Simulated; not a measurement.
# Fe2F5, a composed functional: a self-consistent calculation at fixed positions

Program: an electronic-structure code (development build), plane waves with its own PAW datasets. The cell is a crystal's, with a point defect. It was generated, and needn't be a real material.

## Input

Lengths are in Å, energies in eV and positions fractional. Keys for the starting density, mixing and convergence are left out.

```yaml
crystal:
  lattice:
    - [4.877609, 0.037294, -0.012085]
    - [-2.439226, 1.452325, 4.419205]
    - [2.406507, -4.209461, -0.063673]
  atoms:
    - { symbol: Fe, position: [0.039961, 0.000579, 0.974405] }
    - { symbol: Fe, position: [0.483794, 0.500161, 0.529373] }
    - { symbol: F, position: [0.094564, 0.273942, 0.785903] }
    - { symbol: F, position: [0.731575, 0.233113, 0.381997] }
    - { symbol: F, position: [0.881977, 0.720412, 0.23365] }
    - { symbol: F, position: [0.248701, 0.740062, 0.596449] }
    - { symbol: F, position: [0.631726, 0.75847, 0.841247] }
kpoints:
  mp_grid: { grid: [5, 4, 5], shift: [0.0, 0.5, 0.5] }
magnetization:
  spin_polarized: false
scf:
  occupations: { method: fermi_dirac }
  lower_state_search: "off"
hamiltonian:
  pseudopotentials: { kind: paw }
  xc: { exchange: { rpbe: 0.74, b88: 0.26 }, correlation: lyp }
total_charge: -1
basis:
  ecutwfc: 420
```

## Result

- Free energy: -13020.3944 eV per cell, -1860.0563 eV per atom (its zero depends on the PAW datasets)
- Energy extrapolated to zero smearing: -13020.2365 eV per cell
- Valence electrons: 68
- k-points at the start of the run: 50
- Spin: not polarised

Electrons near each atom are the smooth valence density's integral over a sphere (radii in Å: Fe 1.40, F 0.96). The spheres may overlap, only waves up to 11 Å⁻¹ are summed, and the values aren't ionic charges.

| Atom | Electrons |
|---|---|
| Fe 1 | 16.14 |
| Fe 2 | 16.95 |
| F 3 | 6.76 |
| F 4 | 6.75 |
| F 5 | 6.73 |
| F 6 | 6.79 |
| F 7 | 6.84 |

Long-wave Fourier components of the smooth valence density, as its integral over the cell times exp(-iG·r), in electrons:

| h k l | d, Å | Re | Im |
|---|---|---|---|
| 0 1 0 | 4.393 | -1.47 | 6.24 |
| 1 0 0 | 4.058 | 4.54 | 0.71 |
| 1 -1 1 | 4.020 | -1.66 | 6.41 |
| 0 0 1 | 3.993 | -4.19 | 8.73 |
| 0 1 -1 | 3.603 | 24.8 | 2.38 |
| 1 -1 0 | 3.558 | 22.1 | 3.04 |
| 1 0 1 | 3.510 | 35.0 | -2.05 |
| 1 1 0 | 2.616 | 19.2 | -4.06 |
| 1 -2 1 | 2.615 | 14.6 | 0.04 |
| 0 1 1 | 2.564 | 19.5 | 1.29 |
| 1 0 -1 | 2.456 | 9.88 | 2.86 |
| 2 -1 1 | 2.439 | 7.90 | -7.98 |
| 1 -1 2 | 2.424 | 6.25 | 0.03 |
| 0 2 -1 | 2.265 | 6.79 | 1.57 |

This state isn't known to be the ground state.
